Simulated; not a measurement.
# TmNiSbSnTiPt, r2SCAN +U: a self-consistent calculation at fixed positions

Program: an electronic-structure code (development build), plane waves with its own PAW datasets. The cell is a stack of two films. It was generated, and needn't be a real material.

## Input

Lengths are in Å, energies in eV and positions fractional. Keys for the starting density, mixing and convergence are left out.

```yaml
crystal:
  lattice:
    - [4.513636, 0.006534, 0.028301]
    - [2.262477, 3.923671, 0.005195]
    - [0.05113, -0.018682, 8.113837]
  atoms:
    - { symbol: Tm, position: [0.257029, 0.666257, 0.0978], spin: 2.0 }
    - { symbol: Ni, position: [0.97408, 0.285985, 0.221959], spin: 2.0 }
    - { symbol: Sb, position: [0.594836, 0.011758, 0.364702], spin: 0.0 }
    - { symbol: Sn, position: [0.291084, 0.281516, 0.838773], spin: 0.0 }
    - { symbol: Ti, position: [0.69028, 0.664971, 0.659122], spin: 1.0 }
    - { symbol: Pt, position: [0.939493, 0.981232, 0.729768], spin: 0.0 }
kpoints:
  mp_grid: { grid: [5, 5, 3], shift: [0.5, 0.0, 0.0] }
magnetization:
  spin_polarized: true
scf:
  occupations: { method: methfessel_paxton, width: 0.0196 }
  lower_state_search: full
hamiltonian:
  pseudopotentials: { kind: paw }
  xc: r2scan
  hubbard:
    projectors: all-electron-ortho-atomic
    sites:
      - { species: Ni, l: d, u: 4.59, j: 0.93 }
      - { species: Ti, l: d, u: 5.86, j: 0.58 }
      - { species: Tm, l: f, u: 2.87, j: 0.4 }
basis:
  ecutwfc: 500
```

## Result

- Free energy: -46343.2069 eV per cell, -7723.8678 eV per atom (its zero depends on the PAW datasets)
- Energy extrapolated to zero smearing: -46343.2069 eV per cell
- Valence electrons: 100
- k-points at the start of the run: 38
- Spin: collinear
- Total spin moment of the cell: about 1.3 μB

Electrons near each atom are the smooth valence density's integral over a sphere (radii in Å: Tm 1.40, Ni 1.38, Sb 1.40, Sn 1.40, Ti 1.40, Pt 1.40). The spheres may overlap, only waves up to 11 Å⁻¹ are summed, and the values aren't ionic charges. The spin moments are the program's own, from other spheres that don't overlap.

| Atom | Electrons | Spin moment, μB |
|---|---|---|
| Tm 1 | 20.76 | 1.78 |
| Ni 2 | 17.38 | 1.02 |
| Sb 3 | 13.12 | 0.04 |
| Sn 4 | 12.50 | 0.01 |
| Ti 5 | 10.95 | -1.31 |
| Pt 6 | 17.24 | 0.03 |

Long-wave Fourier components of the smooth valence density, as its integral over the cell times exp(-iG·r), in electrons:

| h k l | d, Å | Re | Im |
|---|---|---|---|
| 0 0 1 | 8.113 | 10.2 | -2.96 |
| 0 0 2 | 4.057 | -31.0 | -13.7 |
| 0 1 0 | 3.920 | 5.37 | -0.87 |
| 1 1 0 | 3.917 | 3.78 | 3.89 |
| 1 0 0 | 3.907 | 12.0 | -5.98 |
| 1 1 1 | 3.539 | 5.14 | 2.42 |
| 1 0 1 | 3.538 | -0.27 | -27.1 |
| 0 1 -1 | 3.536 | -8.85 | -6.74 |
| 0 1 1 | 3.523 | -20.2 | 8.96 |
| 1 1 -1 | 3.515 | 23.3 | 6.89 |
| 1 0 -1 | 3.502 | 12.9 | -25.9 |
| 1 0 2 | 2.833 | -23.5 | -23.5 |
| 1 1 2 | 2.830 | -7.88 | -13.3 |
| 0 1 -2 | 2.826 | -29.5 | 0.41 |

This state isn't known to be the ground state. An open f shell has many self-consistent states, and a run often ends in a higher one.
